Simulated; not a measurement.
# FeO3La, a composed functional: a self-consistent calculation at fixed positions

Program: an electronic-structure code (development build), plane waves with its own PAW datasets. The cell is strained, with displaced atoms. It was generated, and needn't be a real material.

## Input

Lengths are in Å, energies in eV and positions fractional. Keys for the starting density, mixing and convergence are left out.

```yaml
crystal:
  lattice:
    - [3.93687, -0.021992, -0.002425]
    - [-0.021992, 3.938946, 0.00234]
    - [-0.002425, 0.00234, 3.90697]
  atoms:
    - { symbol: Fe, position: [0.509347, 0.453282, 0.575103], spin: 4.0 }
    - { symbol: O, position: [0.556041, 0.493858, 0.012686] }
    - { symbol: O, position: [0.041268, 0.458733, 0.524813] }
    - { symbol: O, position: [0.504503, 0.005254, 0.574932] }
    - { symbol: La, position: [0.982132, 0.988966, 0.963482] }
kpoints:
  mp_grid: { grid: [5, 5, 5], shift: [0, 0, 0] }
magnetization:
  spin_polarized: true
scf:
  occupations: { method: fermi_dirac }
hamiltonian:
  pseudopotentials: { kind: paw }
  xc:
    exchange: pbe
    correlation: pbe
    exx: [{ coeff: 0.266, omega: 1.193 }, { coeff: 0.065 }]
basis:
  ecutwfc: 420
```

## Result

- Free energy: -12438.3740 eV per cell, -2487.6748 eV per atom (its zero depends on the PAW datasets)
- Energy extrapolated to zero smearing: -12438.3694 eV per cell
- Valence electrons: 45
- k-points at the start of the run: 63
- Spin: collinear
- Total spin moment of the cell: about 5.0 μB

Electrons near each atom are the smooth valence density's integral over a sphere (radii in Å: Fe 1.40, O 0.95, La 1.40). The spheres may overlap, only waves up to 11 Å⁻¹ are summed, and the values aren't ionic charges. The spin moments are the program's own, from other spheres that don't overlap.

| Atom | Electrons | Spin moment, μB |
|---|---|---|
| Fe 1 | 16.98 | 3.61 |
| O 2 | 5.81 | 0.24 |
| O 3 | 5.76 | 0.23 |
| O 4 | 5.81 | 0.22 |
| La 5 | 8.13 | 0.00 |

Long-wave Fourier components of the smooth valence density, as the integral over the cell of the density times exp(-iG·r), in electrons:

| h k l | d, Å | Re | Im |
|---|---|---|---|
| 0 1 0 | 3.939 | -11.4 | -4.99 |
| 1 0 0 | 3.937 | -12.0 | 2.02 |
| 0 0 1 | 3.907 | -10.2 | 9.85 |
| 1 -1 0 | 2.800 | 9.51 | -3.08 |
| 0 1 1 | 2.776 | 10.1 | 1.86 |
| 1 0 -1 | 2.775 | 8.71 | 7.39 |
| 0 1 -1 | 2.772 | 6.88 | 6.27 |
| 1 0 1 | 2.771 | 8.40 | -2.76 |
| 1 1 0 | 2.769 | 9.27 | 2.05 |
| 1 -1 -1 | 2.278 | 2.88 | -2.26 |
| 1 -1 1 | 2.274 | 5.01 | 1.95 |
| 1 1 -1 | 2.259 | 5.35 | -5.03 |
| 1 1 1 | 2.259 | 2.83 | -0.71 |
| 0 2 0 | 1.969 | 16.7 | 6.25 |

This state isn't known to be the ground state. A hybrid can settle in a wrong state on a partly filled d or f shell, so these values are doubtful.
